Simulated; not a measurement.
# Ge8Al8Ba4, a composed functional: a self-consistent calculation at fixed positions

Program: an electronic-structure code (development build), plane waves with its own PAW datasets. The cell is a crystal's, with a point defect. It was generated, and needn't be a real material.

## Input

Lengths are in Å, energies in eV and positions fractional. Keys for the starting density, mixing and convergence are left out.

```yaml
crystal:
  lattice:
    - [2.187527, 2.125818, 6.898964]
    - [8.396824, 0.116358, 0.073703]
    - [4.314771, 8.647809, -0.02621]
  atoms:
    - { symbol: Ge, position: [0.737765, 0.158048, 0.302388] }
    - { symbol: Ge, position: [0.72954, 0.67073, 0.312523] }
    - { symbol: Ge, position: [0.726513, 0.411726, 0.812623] }
    - { symbol: Ge, position: [0.718425, 0.906548, 0.819944] }
    - { symbol: Ge, position: [0.269334, 0.085388, 0.174886] }
    - { symbol: Ge, position: [0.276923, 0.578573, 0.179645] }
    - { symbol: Ge, position: [0.285439, 0.337269, 0.681176] }
    - { symbol: Al, position: [0.281959, 0.833332, 0.675342] }
    - { symbol: Ba, position: [0.997362, 0.002005, 0.996658] }
    - { symbol: Ba, position: [0.983739, 0.494355, 0.00442] }
    - { symbol: Ba, position: [0.999352, 0.267318, 0.481087] }
    - { symbol: Ba, position: [0.02415, 0.73413, 0.502401] }
    - { symbol: Al, position: [0.48817, 0.056523, 0.624837] }
    - { symbol: Al, position: [0.500696, 0.555277, 0.638805] }
    - { symbol: Al, position: [0.490571, 0.319383, 0.12797] }
    - { symbol: Ge, position: [0.48026, 0.819585, 0.134951] }
    - { symbol: Al, position: [0.50808, 0.195572, 0.88056] }
    - { symbol: Al, position: [0.512472, 0.680931, 0.867746] }
    - { symbol: Al, position: [0.494463, 0.450686, 0.376514] }
    - { symbol: Al, position: [0.520302, 0.937176, 0.382717] }
kpoints:
  mp_grid: { grid: [3, 3, 3], shift: [0.0, 0.5, 0.0] }
magnetization:
  spin_polarized: false
scf:
  occupations: { method: fermi_dirac }
  lower_state_search: "off"
hamiltonian:
  pseudopotentials: { kind: paw }
  xc: { exchange: { rpw86: 0.75, pbe: 0.25 }, correlation: vwn5 }
basis:
  ecutwfc: 420
```

## Result

- Free energy: -63537.6372 eV per cell, -3176.8819 eV per atom (its zero depends on the PAW datasets)
- Energy extrapolated to zero smearing: -63537.5393 eV per cell
- Valence electrons: 176
- k-points at the start of the run: 14
- Spin: not polarised

Electrons near each atom are the smooth valence density's integral over a sphere (radii in Å: Ge 1.40, Al 1.40, Ba 1.40). The spheres may overlap, only waves up to 11 Å⁻¹ are summed, and the values aren't ionic charges.

| Atom | Electrons |
|---|---|
| Ge 1 | 13.07 |
| Ge 2 | 13.07 |
| Ge 3 | 13.20 |
| Ge 4 | 13.03 |
| Ge 5 | 13.10 |
| Ge 6 | 13.13 |
| Ge 7 | 13.13 |
| Al 8 | 2.29 |
| Ba 9 | 7.35 |
| Ba 10 | 7.37 |
| Ba 11 | 7.36 |
| Ba 12 | 7.37 |
| Al 13 | 2.09 |
| Al 14 | 2.19 |
| Al 15 | 2.13 |
| Ge 16 | 12.99 |
| Al 17 | 2.16 |
| Al 18 | 2.17 |
| Al 19 | 2.06 |
| Al 20 | 2.16 |

Long-wave Fourier components of the smooth valence density, as its integral over the cell times exp(-iG·r), in electrons:

| h k l | d, Å | Re | Im |
|---|---|---|---|
| 0 0 1 | 8.234 | 13.4 | -18.9 |
| 0 1 0 | 7.371 | -2.64 | 0.70 |
| 0 1 1 | 7.020 | 21.4 | -0.72 |
| 1 0 0 | 6.895 | -11.4 | 9.11 |
| 1 1 1 | 6.300 | -12.0 | -15.0 |
| 1 0 1 | 6.229 | -17.5 | 2.98 |
| 1 1 0 | 5.479 | -11.7 | -3.94 |
| 1 -1 0 | 4.685 | 3.74 | 13.8 |
| 1 0 -1 | 4.673 | 1.91 | -8.60 |
| 0 1 -1 | 4.662 | -7.03 | 17.2 |
| 1 1 2 | 4.633 | 0.59 | 3.31 |
| 0 1 2 | 4.399 | 4.11 | 5.03 |
| 1 -1 -1 | 4.172 | -11.9 | -7.87 |
| 0 0 2 | 4.117 | -35.0 | -4.85 |

This state isn't known to be the ground state.
